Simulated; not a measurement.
# TiAs6W, a composed functional: a self-consistent calculation at fixed positions

Program: an electronic-structure code (development build), plane waves with its own PAW datasets. The cell is a known structure type with other elements put in, at an estimated volume. It was generated, and needn't be a real material.

## Input

Lengths are in Å, energies in eV and positions fractional. Keys for the starting density, mixing and convergence are left out.

```yaml
crystal:
  lattice:
    - [0.0, 4.89549, 4.89549]
    - [4.89549, 0.0, 4.89549]
    - [4.89549, 4.89549, 0.0]
  atoms:
    - { symbol: Ti, position: [0.5, 0.5, 0.5] }
    - { symbol: As, position: [0.24318, 0.24318, 0.75682] }
    - { symbol: As, position: [0.75682, 0.75682, 0.24318] }
    - { symbol: As, position: [0.75682, 0.24318, 0.24318] }
    - { symbol: As, position: [0.24318, 0.75682, 0.75682] }
    - { symbol: As, position: [0.24318, 0.75682, 0.24318] }
    - { symbol: As, position: [0.75682, 0.24318, 0.75682] }
    - { symbol: W, position: [0.0, 0.0, 0.0] }
kpoints:
  mp_grid: { grid: [2, 2, 2], shift: [0, 0, 0] }
magnetization:
  spin_polarized: false
scf:
  occupations: { method: fermi_dirac, width: 0.0255 }
hamiltonian:
  pseudopotentials: { kind: paw }
  xc:
    exchange: pbe
    correlation: pbe
    exx: { coeff: 0.108, omega: 0.289 }
basis:
  ecutwfc: 420
```

## Result

The hybrid ran on the mesh above. Its free energy and density were then corrected to a 3×3×3 mesh, by adding the change that a PBE run showed between the two meshes.

- Free energy: -42021.1875 eV per cell, -5252.6484 eV per atom (its zero depends on the PAW datasets)
- Valence electrons: 116
- k-points at the start of the run: 3
- Spin: not polarised

Electrons near each atom are the smooth valence density's integral over a sphere (radii in Å: Ti 1.40, As 1.40, W 1.40). The spheres may overlap, only waves up to 11 Å⁻¹ are summed, and the values aren't ionic charges.

| Atom | Electrons |
|---|---|
| Ti 1 | 11.16 |
| As 2 | 13.94 |
| As 3 | 13.94 |
| As 4 | 13.94 |
| As 5 | 13.94 |
| As 6 | 13.94 |
| As 7 | 13.94 |
| W 8 | 13.04 |

Long-wave Fourier components of the smooth valence density, as its integral over the cell times exp(-iG·r), in electrons:

| h k l | d, Å | Re | Im |
|---|---|---|---|
| 0 0 1 | 5.653 | 4.63 | 0.00 |
| 0 1 0 | 5.653 | 4.63 | 0.00 |
| 1 0 0 | 5.653 | 4.63 | 0.00 |
| 1 1 1 | 5.653 | 4.63 | 0.00 |
| 0 1 1 | 4.896 | 45.7 | 0.00 |
| 1 0 1 | 4.896 | 45.7 | 0.00 |
| 1 1 0 | 4.896 | 45.7 | 0.00 |
| 0 1 -1 | 3.462 | -4.91 | 0.00 |
| 1 0 -1 | 3.462 | -4.91 | 0.00 |
| 1 1 2 | 3.462 | -4.91 | 0.00 |
| 1 -1 0 | 3.462 | -4.91 | 0.00 |
| 1 2 1 | 3.462 | -4.91 | 0.00 |
| 2 1 1 | 3.462 | -4.91 | 0.00 |
| 0 1 2 | 2.952 | -0.74 | 0.00 |

This state isn't known to be the ground state.
